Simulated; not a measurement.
# Er4Mg4Os3Hf3, PBE: a self-consistent calculation at fixed positions

Program: an electronic-structure code (development build), plane waves with its own PAW datasets. The cell is a stack of two films. It was generated, and needn't be a real material.

## Input

Lengths are in Å, energies in eV and positions fractional. Keys for the starting density, mixing and convergence are left out.

```yaml
crystal:
  lattice:
    - [4.28072, -0.004432, -0.02683]
    - [0.004546, -4.328203, -0.052296]
    - [-0.117389, 0.223057, 17.86714]
  atoms:
    - { symbol: Er, position: [0.376801, 0.212771, 0.083192] }
    - { symbol: Er, position: [0.380912, 0.729925, 0.246593] }
    - { symbol: Er, position: [0.373922, 0.188539, 0.397778] }
    - { symbol: Er, position: [0.387727, 0.66726, 0.560882] }
    - { symbol: Mg, position: [0.852635, 0.707593, 0.087389] }
    - { symbol: Mg, position: [0.834883, 0.186206, 0.236109] }
    - { symbol: Mg, position: [0.849145, 0.700265, 0.40638] }
    - { symbol: Mg, position: [0.899603, 0.164509, 0.582784] }
    - { symbol: Os, position: [0.700806, 0.960354, 0.716214] }
    - { symbol: Os, position: [0.231802, 0.00766, 0.825729] }
    - { symbol: Os, position: [0.742896, 0.986747, 0.943793] }
    - { symbol: Hf, position: [0.278964, 0.482941, 0.703642] }
    - { symbol: Hf, position: [0.772364, 0.493209, 0.825442] }
    - { symbol: Hf, position: [0.251535, 0.53725, 0.929823] }
kpoints:
  mp_grid: { grid: [4, 4, 1], shift: [0.0, 0.5, 0.5] }
magnetization:
  spin_polarized: false
scf:
  occupations: { method: fermi_dirac }
  lower_state_search: "off"
hamiltonian:
  pseudopotentials: { kind: paw }
  xc: pbe
basis:
  ecutwfc: 420
```

## Result

- Free energy: -137353.8465 eV per cell, -9810.9890 eV per atom (its zero depends on the PAW datasets)
- Energy extrapolated to zero smearing: -137352.6313 eV per cell
- Valence electrons: 254
- k-points at the start of the run: 8
- Spin: not polarised

Electrons near each atom are the smooth valence density's integral over a sphere (radii in Å: Er 1.40, Mg 1.40, Os 1.40, Hf 1.40). The spheres may overlap, only waves up to 11 Å⁻¹ are summed, and the values aren't ionic charges.

| Atom | Electrons |
|---|---|
| Er 1 | 20.04 |
| Er 2 | 20.05 |
| Er 3 | 20.03 |
| Er 4 | 20.11 |
| Mg 5 | 9.01 |
| Mg 6 | 9.01 |
| Mg 7 | 8.98 |
| Mg 8 | 9.06 |
| Os 9 | 14.71 |
| Os 10 | 14.71 |
| Os 11 | 14.61 |
| Hf 12 | 23.99 |
| Hf 13 | 24.08 |
| Hf 14 | 24.02 |

Long-wave Fourier components of the smooth valence density, as its integral over the cell times exp(-iG·r), in electrons:

| h k l | d, Å | Re | Im |
|---|---|---|---|
| 0 0 1 | 17.862 | 20.5 | 40.2 |
| 0 0 2 | 8.931 | -16.3 | 18.4 |
| 0 0 3 | 5.954 | -1.85 | 2.51 |
| 0 0 4 | 4.465 | -8.80 | 2.76 |
| 0 1 0 | 4.327 | -23.9 | 5.65 |
| 1 0 0 | 4.280 | -34.4 | -32.0 |
| 0 1 -1 | 4.229 | -0.56 | 21.5 |
| 0 1 1 | 4.182 | -8.44 | -31.5 |
| 1 0 -1 | 4.175 | 12.9 | -5.68 |
| 1 0 1 | 4.151 | 5.02 | 17.4 |
| 0 1 -2 | 3.932 | 3.78 | -0.54 |
| 1 0 -2 | 3.879 | 7.31 | -15.8 |
| 0 1 2 | 3.857 | 6.13 | -9.04 |
| 1 0 2 | 3.841 | -6.76 | 1.32 |

This state isn't known to be the ground state.
